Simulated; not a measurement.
# O5NdBaCo2, PBE: a self-consistent calculation at fixed positions

Program: an electronic-structure code (development build), plane waves with its own PAW datasets. The cell is strained, with displaced atoms. It was generated, and needn't be a real material.

## Input

Lengths are in Å, energies in eV and positions fractional. Keys for the starting density, mixing and convergence are left out.

```yaml
crystal:
  lattice:
    - [3.923731, 0.040886, 0.034362]
    - [0.040571, 4.015354, 0.119443]
    - [0.065349, 0.228917, 7.703081]
  atoms:
    - { symbol: O, position: [0.009947, 0.018891, 0.499636] }
    - { symbol: O, position: [0.501082, 0.987579, 0.196797] }
    - { symbol: O, position: [0.489028, 0.004051, 0.801121] }
    - { symbol: O, position: [0.008422, 0.494596, 0.201623] }
    - { symbol: O, position: [0.997962, 0.490428, 0.799723] }
    - { symbol: Nd, position: [0.487208, 0.496402, 0.996122] }
    - { symbol: Ba, position: [0.502718, 0.515129, 0.50841] }
    - { symbol: Co, position: [0.994274, 0.993536, 0.257893] }
    - { symbol: Co, position: [0.000703, 0.994166, 0.752439] }
kpoints:
  mp_grid: { grid: [5, 5, 3], shift: [0.5, 0.0, 0.0] }
magnetization:
  spin_polarized: false
scf:
  occupations: { method: fermi_dirac }
  lower_state_search: "off"
hamiltonian:
  pseudopotentials: { kind: paw }
  xc: pbe
basis:
  ecutwfc: 420
```

## Result

- Free energy: -26373.4811 eV per cell, -2930.3868 eV per atom (its zero depends on the PAW datasets)
- Energy extrapolated to zero smearing: -26373.1197 eV per cell
- Valence electrons: 88
- k-points at the start of the run: 38
- Spin: not polarised

Electrons near each atom are the smooth valence density's integral over a sphere (radii in Å: O 0.95, Nd 1.40, Ba 1.40, Co 1.39). The spheres may overlap, only waves up to 11 Å⁻¹ are summed, and the values aren't ionic charges.

| Atom | Electrons |
|---|---|
| O 1 | 5.65 |
| O 2 | 5.60 |
| O 3 | 5.63 |
| O 4 | 5.60 |
| O 5 | 5.62 |
| Nd 6 | 11.44 |
| Ba 7 | 7.38 |
| Co 8 | 17.00 |
| Co 9 | 16.98 |

Long-wave Fourier components of the smooth valence density, as the integral over the cell of the density times exp(-iG·r), in electrons:

| h k l | d, Å | Re | Im |
|---|---|---|---|
| 0 0 1 | 7.692 | 4.79 | 0.74 |
| 0 1 0 | 4.009 | 19.2 | 0.56 |
| 1 0 0 | 3.923 | 19.3 | -1.01 |
| 0 0 2 | 3.846 | -25.5 | 1.67 |
| 0 1 1 | 3.645 | -8.05 | -0.48 |
| 1 0 1 | 3.518 | -8.31 | -0.99 |
| 0 1 -1 | 3.472 | -9.15 | 0.26 |
| 1 0 -1 | 3.472 | -9.45 | -0.16 |
| 0 1 2 | 2.861 | -28.7 | 0.35 |
| 1 1 0 | 2.832 | 20.3 | 0.10 |
| 1 -1 0 | 2.777 | 20.1 | 0.79 |
| 1 0 2 | 2.769 | -28.6 | 1.04 |
| 1 0 -2 | 2.724 | -28.2 | -2.44 |
| 1 1 1 | 2.705 | -6.09 | 1.71 |

This state isn't known to be the ground state. Spin polarisation was switched off, and a magnetic state may lie much lower.
